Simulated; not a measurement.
# Li2CaF8Hf, r2SCAN: a self-consistent calculation at fixed positions

Program: an electronic-structure code (development build), plane waves with its own PAW datasets. The cell is strained, with displaced atoms. It was generated, and needn't be a real material.

## Input

Lengths are in Å, energies in eV and positions fractional. Keys for the starting density, mixing and convergence are left out.

```yaml
crystal:
  lattice:
    - [0.163736, 5.035238, -0.013419]
    - [4.988922, 0.163736, 0.014967]
    - [2.560904, 2.613316, -5.313334]
  atoms:
    - { symbol: Li, position: [0.500762, 0.505238, 0.979458] }
    - { symbol: Ca, position: [0.962379, 0.025278, 0.014312] }
    - { symbol: F, position: [0.518789, 0.68577, 0.218493] }
    - { symbol: F, position: [0.278998, 0.72982, 0.820925] }
    - { symbol: F, position: [0.256047, 0.140834, 0.16995] }
    - { symbol: F, position: [0.926406, 0.435017, 0.811508] }
    - { symbol: F, position: [0.035303, 0.640737, 0.336314] }
    - { symbol: F, position: [0.348917, 0.379519, 0.650317] }
    - { symbol: F, position: [0.666937, 0.01054, 0.363118] }
    - { symbol: F, position: [0.914638, 0.926388, 0.687403] }
    - { symbol: Hf, position: [0.296468, 0.749209, 0.513594] }
    - { symbol: Li, position: [0.739918, 0.24258, 0.537495] }
kpoints:
  mp_grid: { grid: [4, 4, 4], shift: [0.5, 0.0, 0.5] }
magnetization:
  spin_polarized: false
scf:
  occupations: { method: cold, width: 0.0106 }
  lower_state_search: "off"
hamiltonian:
  pseudopotentials: { kind: paw }
  xc: r2scan
basis:
  ecutwfc: 500
```

## Result

- Free energy: -24461.9613 eV per cell, -2038.4968 eV per atom (its zero depends on the PAW datasets)
- Energy extrapolated to zero smearing: -24461.9613 eV per cell
- Valence electrons: 98
- k-points at the start of the run: 32
- Spin: not polarised

Electrons near each atom are the smooth valence density's integral over a sphere (radii in Å: Li 1.40, Ca 1.40, F 0.96, Hf 1.40). The spheres may overlap, only waves up to 11 Å⁻¹ are summed, and the values aren't ionic charges.

| Atom | Electrons |
|---|---|
| Li 1 | 3.47 |
| Ca 2 | 8.84 |
| F 3 | 6.86 |
| F 4 | 6.87 |
| F 5 | 6.76 |
| F 6 | 6.87 |
| F 7 | 6.77 |
| F 8 | 6.99 |
| F 9 | 6.85 |
| F 10 | 6.79 |
| Hf 11 | 25.23 |
| Li 12 | 3.22 |

Long-wave Fourier components of the smooth valence density, as its integral over the cell times exp(-iG·r), in electrons:

| h k l | d, Å | Re | Im |
|---|---|---|---|
| 0 0 1 | 5.314 | -18.4 | 2.48 |
| 1 0 1 | 4.554 | 13.8 | 22.3 |
| 1 0 0 | 4.535 | 1.70 | -23.1 |
| 0 1 0 | 4.521 | 3.26 | 25.5 |
| 0 1 1 | 4.500 | 3.84 | -28.1 |
| 1 1 1 | 3.660 | -15.0 | 1.97 |
| 1 -1 0 | 3.428 | -12.5 | 13.4 |
| 1 1 0 | 3.015 | 22.4 | 2.50 |
| 1 1 2 | 3.013 | 22.0 | -7.71 |
| 1 0 2 | 2.903 | -13.1 | -3.80 |
| 0 1 -1 | 2.895 | 0.00 | -9.46 |
| 1 -1 1 | 2.891 | 21.3 | -7.68 |
| 1 0 -1 | 2.888 | 4.79 | 3.57 |
| 0 1 2 | 2.878 | -1.33 | 2.52 |

This state isn't known to be the ground state.
